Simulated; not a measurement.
# Al3Y3Ge2Ni, a composed functional: a self-consistent calculation at fixed positions

Program: an electronic-structure code (development build), plane waves with its own PAW datasets. The cell is strained, with displaced atoms. It was generated, and needn't be a real material.

## Input

Lengths are in Å, energies in eV and positions fractional. Keys for the starting density, mixing and convergence are left out.

```yaml
crystal:
  lattice:
    - [7.154452, -0.05915, -0.02026]
    - [-0.05915, 7.072305, 0.011963]
    - [-0.01212, 0.007157, 4.214246]
  atoms:
    - { symbol: Al, position: [0.217532, 0.976571, 0.494551] }
    - { symbol: Al, position: [0.78923, 0.812837, 0.501197] }
    - { symbol: Al, position: [0.012846, 0.221359, 0.502028] }
    - { symbol: "Y", position: [0.573943, 0.0176, 0.039782] }
    - { symbol: "Y", position: [0.397456, 0.42184, 0.972823] }
    - { symbol: "Y", position: [0.953126, 0.605157, 0.979737] }
    - { symbol: Ge, position: [0.315892, 0.710084, 0.496152] }
    - { symbol: Ge, position: [0.627503, 0.362589, 0.548956] }
    - { symbol: Ni, position: [0.980849, 0.021194, 0.956304] }
kpoints:
  mp_grid: { grid: [2, 2, 3], shift: [0, 0, 0] }
magnetization:
  spin_polarized: false
scf:
  occupations: { method: methfessel_paxton, width: 0.0265 }
hamiltonian:
  pseudopotentials: { kind: paw }
  xc:
    exchange: pbe
    correlation: pbe
    exx: { coeff: 0.447, omega: 0.286 }
basis:
  ecutwfc: 420
```

## Result

The hybrid ran on the mesh above. Its free energy and density were then corrected to a 3×3×4 mesh, by adding the change that a PBE run showed between the two meshes.

- Free energy: -27601.6411 eV per cell, -3066.8490 eV per atom (its zero depends on the PAW datasets)
- Valence electrons: 88
- k-points at the start of the run: 8
- Spin: not polarised

Electrons near each atom are the smooth valence density's integral over a sphere (radii in Å: Al 1.40, Y 1.40, Ge 1.40, Ni 1.38). The spheres may overlap, only waves up to 11 Å⁻¹ are summed, and the values aren't ionic charges.

| Atom | Electrons |
|---|---|
| Al 1 | 2.56 |
| Al 2 | 2.03 |
| Al 3 | 2.05 |
| Y 4 | 8.73 |
| Y 5 | 8.94 |
| Y 6 | 8.72 |
| Ge 7 | 13.13 |
| Ge 8 | 12.96 |
| Ni 9 | 17.63 |

Long-wave Fourier components of the smooth valence density, as its integral over the cell times exp(-iG·r), in electrons:

| h k l | d, Å | Re | Im |
|---|---|---|---|
| 1 0 0 | 7.154 | -0.85 | 0.62 |
| 0 1 0 | 7.072 | 2.52 | 0.98 |
| 1 -1 0 | 5.071 | 3.28 | -2.86 |
| 1 1 0 | 4.988 | 28.9 | 10.8 |
| 0 0 1 | 4.214 | 9.64 | 7.82 |
| 1 0 -1 | 3.640 | 21.9 | 2.06 |
| 0 1 1 | 3.625 | 20.9 | -5.65 |
| 1 0 1 | 3.622 | 17.9 | 8.39 |
| 0 1 -1 | 3.615 | 14.6 | -3.24 |
| 2 0 0 | 3.577 | 16.6 | 5.07 |
| 0 2 0 | 3.536 | 13.5 | -0.03 |
| 1 -1 -1 | 3.251 | 15.3 | -0.53 |
| 1 -1 1 | 3.231 | 21.6 | 10.5 |
| 1 1 -1 | 3.222 | -12.3 | 4.03 |

This state isn't known to be the ground state.
